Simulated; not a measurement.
# Bi2O4Br2Sr2Cl, PBE: a self-consistent calculation at fixed positions

Program: an electronic-structure code (development build), plane waves with its own PAW datasets. The cell is a crystal's, with a point defect. It was generated, and needn't be a real material.

## Input

Lengths are in Å, energies in eV and positions fractional. Keys for the starting density, mixing and convergence are left out.

```yaml
crystal:
  lattice:
    - [6.339142, -0.06959, -0.039517]
    - [3.24694, -6.608077, -0.132793]
    - [0.038684, -0.099527, -6.100539]
  atoms:
    - { symbol: Bi, position: [0.061462, 0.830477, 0.753635] }
    - { symbol: Bi, position: [0.951068, 0.138588, 0.238311] }
    - { symbol: O, position: [0.252807, 0.000739, 0.008712] }
    - { symbol: O, position: [0.727932, 0.014994, 0.514819] }
    - { symbol: O, position: [0.775502, 0.989602, 0.998469] }
    - { symbol: O, position: [0.236991, 0.010255, 0.488586] }
    - { symbol: Br, position: [0.739063, 0.499165, 0.765146] }
    - { symbol: Br, position: [0.24064, 0.50792, 0.255205] }
    - { symbol: Sr, position: [0.386733, 0.203673, 0.72595] }
    - { symbol: Sr, position: [0.617208, 0.763188, 0.235085] }
    - { symbol: Cl, position: [0.45401, 0.810548, 0.70093] }
kpoints:
  mp_grid: { grid: [3, 3, 3], shift: [0.0, 0.5, 0.5] }
magnetization:
  spin_polarized: false
scf:
  occupations: { method: fermi_dirac }
  lower_state_search: "off"
hamiltonian:
  pseudopotentials: { kind: paw }
  xc: pbe
basis:
  ecutwfc: 420
```

## Result

- Free energy: -40799.8924 eV per cell, -3709.0811 eV per atom (its zero depends on the PAW datasets)
- Energy extrapolated to zero smearing: -40799.8378 eV per cell
- Valence electrons: 95
- k-points at the start of the run: 14
- Spin: not polarised

Electrons near each atom are the smooth valence density's integral over a sphere (radii in Å: Bi 1.40, O 0.95, Br 1.40, Sr 1.40, Cl 1.28). The spheres may overlap, only waves up to 11 Å⁻¹ are summed, and the values aren't ionic charges.

| Atom | Electrons |
|---|---|
| Bi 1 | 12.66 |
| Bi 2 | 12.65 |
| O 3 | 5.58 |
| O 4 | 5.53 |
| O 5 | 5.55 |
| O 6 | 5.62 |
| Br 7 | 6.21 |
| Br 8 | 6.04 |
| Sr 9 | 8.06 |
| Sr 10 | 7.96 |
| Cl 11 | 6.59 |

Long-wave Fourier components of the smooth valence density, as its integral over the cell times exp(-iG·r), in electrons:

| h k l | d, Å | Re | Im |
|---|---|---|---|
| 0 1 0 | 6.569 | 30.9 | 6.89 |
| 0 0 1 | 6.098 | -0.65 | 5.32 |
| 1 1 0 | 5.759 | 7.67 | -5.54 |
| 1 0 0 | 5.659 | 6.13 | -2.49 |
| 0 1 1 | 4.545 | -9.42 | 2.33 |
| 0 1 -1 | 4.397 | 8.47 | -0.47 |
| 1 1 1 | 4.241 | -5.32 | -1.84 |
| 1 0 -1 | 4.155 | -2.74 | 7.41 |
| 1 0 1 | 4.140 | 10.0 | -3.33 |
| 1 1 -1 | 4.135 | 9.05 | 1.04 |
| 1 2 0 | 3.641 | 7.92 | -1.04 |
| 1 -1 0 | 3.566 | 7.76 | 1.95 |
| 0 2 0 | 3.285 | 7.23 | -1.75 |
| 1 2 1 | 3.175 | -31.7 | -1.76 |

This state isn't known to be the ground state.
